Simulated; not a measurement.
# Cu2O4Cr2, r2SCAN +U: a self-consistent calculation at fixed positions

Program: an electronic-structure code (development build), plane waves with its own PAW datasets. The cell matches entry 8104065 of the Crystallography Open Database, at 1.031 times its volume per atom.

## Input

Lengths are in Å, energies in eV and positions fractional. Keys for the starting density, mixing and convergence are left out.

```yaml
crystal:
  lattice:
    - [3.00429073, 0.0, 0.0]
    - [-1.50214536, 2.60179254, 0.0]
    - [0.0, 0.0, 11.51611105]
  atoms:
    - { symbol: Cu, position: [0.3333, 0.6667, 0.25] }
    - { symbol: Cu, position: [0.6666, 0.3333, 0.75] }
    - { symbol: O, position: [0.3333, 0.6667, 0.0881] }
    - { symbol: O, position: [0.6666, 0.3333, 0.5881] }
    - { symbol: O, position: [0.3333, 0.6667, 0.4119] }
    - { symbol: O, position: [0.6667, 0.3334, 0.9119] }
    - { symbol: Cr, position: [0.0, 0.0, 0.0] }
    - { symbol: Cr, position: [0.0, 0.0, 0.5] }
kpoints:
  mp_grid: { grid: [7, 7, 2], shift: [0.0, 0.0, 0.0] }
magnetization:
  spin_polarized: true
scf:
  occupations: { method: fermi_dirac, width: 0.0749 }
hamiltonian:
  pseudopotentials: { kind: paw }
  xc: r2scan
  hubbard:
    projectors: all-electron-ortho-atomic
    sites:
      - { species: Cr, l: d, u_eff: 2.89 }
      - { species: Cu, l: d, u_eff: 1.64 }
basis:
  ecutwfc: 500
```

## Result

- Free energy: -22302.3165 eV per cell, -2787.7896 eV per atom (its zero depends on the PAW datasets)
- Energy extrapolated to zero smearing: -22302.3165 eV per cell
- Valence electrons: 90
- k-points at the start of the run: 50
- Spin: collinear
- Total spin moment of the cell: about 0.0 μB

Electrons near each atom are the smooth valence density's integral over a sphere (radii in Å: Cu 1.40, O 0.95, Cr 1.40). The spheres may overlap, only waves up to 11 Å⁻¹ are summed, and the values aren't ionic charges. The spin moments are the program's own, from other spheres that don't overlap.

| Atom | Electrons | Spin moment, μB |
|---|---|---|
| Cu 1 | 18.86 | 0.00 |
| Cu 2 | 18.86 | 0.00 |
| O 3 | 5.80 | 0.03 |
| O 4 | 5.80 | -0.03 |
| O 5 | 5.80 | -0.03 |
| O 6 | 5.80 | 0.03 |
| Cr 7 | 13.86 | -2.52 |
| Cr 8 | 13.86 | 2.52 |

Long-wave Fourier components of the smooth valence density, as its integral over the cell times exp(-iG·r), in electrons:

| h k l | d, Å | Re | Im |
|---|---|---|---|
| 0 0 2 | 5.758 | -0.60 | 0.00 |
| 0 0 4 | 2.879 | 36.2 | 0.00 |
| 0 1 0 | 2.602 | -4.89 | 0.00 |
| 1 0 0 | 2.602 | -4.90 | -0.01 |
| 1 -1 0 | 2.602 | -4.91 | -0.01 |
| 0 1 1 | 2.538 | 30.4 | 0.00 |
| 0 1 -1 | 2.538 | -30.4 | 0.00 |
| 1 0 1 | 2.538 | -30.4 | -0.01 |
| 1 0 -1 | 2.538 | 30.4 | 0.01 |
| 1 -1 1 | 2.538 | 30.4 | 0.01 |
| 1 -1 -1 | 2.538 | -30.4 | -0.01 |
| 0 1 2 | 2.371 | 25.1 | 0.00 |
| 0 1 -2 | 2.371 | 25.1 | 0.00 |
| 1 0 2 | 2.371 | 25.1 | 0.01 |

This state isn't known to be the ground state.
